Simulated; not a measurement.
# MnCl2, PBE0: a self-consistent calculation at fixed positions

Program: an electronic-structure code (development build), plane waves with its own PAW datasets. The cell is strained, with displaced atoms. It was generated, and needn't be a real material.

## Input

Lengths are in Å, energies in eV and positions fractional. Keys for the starting density, mixing and convergence are left out.

```yaml
crystal:
  lattice:
    - [3.683544, -0.01374, -0.014094]
    - [-1.853671, 3.242526, -0.027662]
    - [-0.014334, -2.220418, 5.948235]
  atoms:
    - { symbol: Mn, position: [0.053338, 0.026352, 0.023294], spin: 4.5 }
    - { symbol: Cl, position: [0.259568, 0.441739, 0.777356] }
    - { symbol: Cl, position: [0.751775, 0.463994, 0.243453] }
kpoints:
  mp_grid: { grid: [4, 4, 2], shift: [0, 0, 0] }
magnetization:
  spin_polarized: true
scf:
  occupations: { method: fermi_dirac }
hamiltonian:
  pseudopotentials: { kind: paw }
  xc: pbe0
basis:
  ecutwfc: 420
```

## Result

The hybrid ran on the mesh above. Its free energy and density were then corrected to a 6×6×3 mesh, by adding the change that a PBE run showed between the two meshes.

- Free energy: -6063.5313 eV per cell, -2021.1771 eV per atom (its zero depends on the PAW datasets)
- Valence electrons: 29
- k-points at the start of the run: 20
- Spin: collinear
- Total spin moment of the cell: about 5.0 μB

Electrons near each atom are the smooth valence density's integral over a sphere (radii in Å: Mn 1.40, Cl 1.28). The spheres may overlap, only waves up to 11 Å⁻¹ are summed, and the values aren't ionic charges. The spin moments are the program's own, from other spheres that don't overlap.

| Atom | Electrons | Spin moment, μB |
|---|---|---|
| Mn 1 | 13.90 | 4.39 |
| Cl 2 | 6.27 | 0.08 |
| Cl 3 | 6.31 | 0.08 |

Long-wave Fourier components of the smooth valence density, as the integral over the cell of the density times exp(-iG·r), in electrons:

| h k l | d, Å | Re | Im |
|---|---|---|---|
| 0 0 1 | 5.924 | 14.3 | -1.97 |
| 0 1 -1 | 3.195 | 9.34 | -0.70 |
| 1 -1 0 | 3.158 | 11.1 | -2.01 |
| 1 0 0 | 3.131 | 9.71 | -3.46 |
| 1 -1 1 | 3.024 | 3.39 | -0.50 |
| 1 0 -1 | 3.020 | 3.05 | -2.18 |
| 0 1 0 | 3.019 | 3.38 | -3.83 |
| 0 0 2 | 2.962 | 3.17 | -2.09 |
| 0 1 -2 | 2.642 | 14.4 | 3.48 |
| 1 -1 -1 | 2.598 | 14.8 | -1.67 |
| 1 0 1 | 2.571 | 13.6 | -4.88 |
| 1 0 -2 | 2.395 | 7.91 | -0.49 |
| 1 -1 2 | 2.388 | 6.59 | -3.27 |
| 0 1 1 | 2.367 | 8.12 | -2.80 |

This state isn't known to be the ground state. The atoms' spin moments are those before the correction to the finer mesh.
